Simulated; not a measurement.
# F12Ge2Na2, r2SCAN: a self-consistent calculation at fixed positions

Program: an electronic-structure code (development build), plane waves with its own PAW datasets. The cell is a known structure type with other elements put in, then strained and with its atoms displaced. It was generated, and needn't be a real material.

## Input

Lengths are in Å, energies in eV and positions fractional. Keys for the starting density, mixing and convergence are left out.

```yaml
crystal:
  lattice:
    - [5.129975, -0.130756, -0.079408]
    - [-0.130756, 5.009987, 0.026854]
    - [-0.133116, 0.045017, 8.649047]
  atoms:
    - { symbol: F, position: [0.268115, 0.330232, 0.140364] }
    - { symbol: F, position: [0.624103, 0.22446, 0.628351] }
    - { symbol: F, position: [0.770779, 0.702359, 0.148458] }
    - { symbol: F, position: [0.333426, 0.747619, 0.62551] }
    - { symbol: F, position: [0.80221, 0.668096, 0.828315] }
    - { symbol: F, position: [0.359439, 0.755792, 0.319775] }
    - { symbol: F, position: [0.237854, 0.318067, 0.841436] }
    - { symbol: F, position: [0.650183, 0.228493, 0.363058] }
    - { symbol: Ge, position: [0.024489, 0.513359, 0.999203] }
    - { symbol: Ge, position: [0.509159, 0.030949, 0.502049] }
    - { symbol: Na, position: [0.98795, 0.012204, 0.252349] }
    - { symbol: Na, position: [0.050579, 0.018458, 0.762763] }
    - { symbol: F, position: [0.802766, 0.205087, 0.997379] }
    - { symbol: F, position: [0.799801, 0.771876, 0.522185] }
    - { symbol: F, position: [0.197472, 0.796892, 0.978615] }
    - { symbol: F, position: [0.229842, 0.214989, 0.509353] }
kpoints:
  mp_grid: { grid: [4, 4, 2], shift: [0.0, 0.5, 0.5] }
magnetization:
  spin_polarized: false
scf:
  occupations: { method: gaussian, width: 0.0548 }
  lower_state_search: "off"
hamiltonian:
  pseudopotentials: { kind: paw }
  xc: r2scan
basis:
  ecutwfc: 500
```

## Result

- Free energy: -21297.3424 eV per cell, -1331.0839 eV per atom (its zero depends on the PAW datasets)
- Energy extrapolated to zero smearing: -21297.3097 eV per cell
- Valence electrons: 130
- k-points at the start of the run: 16
- Spin: not polarised

Electrons near each atom are the smooth valence density's integral over a sphere (radii in Å: F 0.96, Ge 1.40, Na 1.40). The spheres may overlap, only waves up to 11 Å⁻¹ are summed, and the values aren't ionic charges.

| Atom | Electrons |
|---|---|
| F 1 | 6.61 |
| F 2 | 6.93 |
| F 3 | 6.60 |
| F 4 | 6.59 |
| F 5 | 6.61 |
| F 6 | 6.52 |
| F 7 | 6.65 |
| F 8 | 6.79 |
| Ge 9 | 14.06 |
| Ge 10 | 15.69 |
| Na 11 | 8.39 |
| Na 12 | 8.75 |
| F 13 | 6.67 |
| F 14 | 6.58 |
| F 15 | 6.83 |
| F 16 | 6.75 |

Long-wave Fourier components of the smooth valence density, as its integral over the cell times exp(-iG·r), in electrons:

| h k l | d, Å | Re | Im |
|---|---|---|---|
| 0 0 1 | 8.646 | -0.98 | 2.02 |
| 1 0 0 | 5.123 | 8.87 | -4.31 |
| 0 1 0 | 5.005 | 12.3 | -2.41 |
| 1 0 -1 | 4.468 | 31.0 | -6.71 |
| 1 0 1 | 4.350 | 37.7 | -0.28 |
| 0 1 1 | 4.349 | -26.3 | 2.96 |
| 0 0 2 | 4.323 | 17.3 | -2.05 |
| 0 1 -1 | 4.314 | -27.6 | 4.50 |
| 1 -1 0 | 3.675 | -4.03 | -4.21 |
| 1 1 0 | 3.492 | -9.78 | 7.89 |
| 1 -1 -1 | 3.418 | -2.95 | 2.92 |
| 1 0 -2 | 3.355 | -6.63 | -3.12 |
| 1 -1 1 | 3.348 | 8.44 | 4.06 |
| 0 1 2 | 3.287 | -3.45 | -3.03 |

This state isn't known to be the ground state.
